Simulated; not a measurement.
# Pr2Co2SiC, PBE: a self-consistent calculation at fixed positions

Program: an electronic-structure code (development build), plane waves with its own PAW datasets. The cell is a crystal's, with a point defect. It was generated, and needn't be a real material.

## Input

Lengths are in Å, energies in eV and positions fractional. Keys for the starting density, mixing and convergence are left out.

```yaml
crystal:
  lattice:
    - [-2.185916, 3.160384, 4.526828]
    - [4.261781, -0.001243, -0.04816]
    - [2.18402, 3.0081, -4.424225]
  atoms:
    - { symbol: Pr, position: [0.29477, 0.764398, 0.663683] }
    - { symbol: Pr, position: [0.655876, 0.177533, 0.291386] }
    - { symbol: Co, position: [0.80715, 0.512908, 0.813176] }
    - { symbol: Si, position: [0.226363, 0.525911, 0.221352] }
    - { symbol: Co, position: [0.011329, 0.00053, 0.010803] }
    - { symbol: C, position: [0.499158, 0.481574, 0.501921] }
kpoints:
  mp_grid: { grid: [4, 5, 4], shift: [0.5, 0.0, 0.0] }
magnetization:
  spin_polarized: false
scf:
  occupations: { method: fermi_dirac }
  lower_state_search: "off"
hamiltonian:
  pseudopotentials: { kind: paw }
  xc: pbe
basis:
  ecutwfc: 420
```

## Result

- Free energy: -25008.0257 eV per cell, -4168.0043 eV per atom (its zero depends on the PAW datasets)
- Energy extrapolated to zero smearing: -25007.5708 eV per cell
- Valence electrons: 68
- k-points at the start of the run: 40
- Spin: not polarised

Electrons near each atom are the smooth valence density's integral over a sphere (radii in Å: Pr 1.40, Co 1.39, Si 1.40, C 1.06). The spheres may overlap, only waves up to 11 Å⁻¹ are summed, and the values aren't ionic charges.

| Atom | Electrons |
|---|---|
| Pr 1 | 10.43 |
| Pr 2 | 10.41 |
| Co 3 | 16.81 |
| Si 4 | 4.06 |
| Co 5 | 16.49 |
| C 6 | 3.92 |

Long-wave Fourier components of the smooth valence density, as its integral over the cell times exp(-iG·r), in electrons:

| h k l | d, Å | Re | Im |
|---|---|---|---|
| 1 0 0 | 5.149 | 9.66 | 9.30 |
| 0 0 1 | 4.990 | 10.9 | 9.40 |
| 1 0 -1 | 4.449 | 23.6 | 0.33 |
| 1 -1 -1 | 3.878 | 3.33 | -3.02 |
| 0 1 0 | 3.808 | -0.69 | 1.80 |
| 0 1 1 | 3.505 | -2.73 | -15.4 |
| 1 -1 0 | 3.505 | -1.33 | -12.4 |
| 1 0 1 | 3.083 | 15.8 | 10.0 |
| 2 -1 -1 | 2.806 | 16.6 | -12.1 |
| 1 -1 -2 | 2.754 | 13.5 | 8.59 |
| 1 1 0 | 2.753 | 16.1 | -8.22 |
| 2 0 -1 | 2.708 | 22.4 | 11.1 |
| 0 1 -1 | 2.703 | 17.4 | 11.9 |
| 1 0 -2 | 2.638 | 23.1 | -10.3 |

This state isn't known to be the ground state.
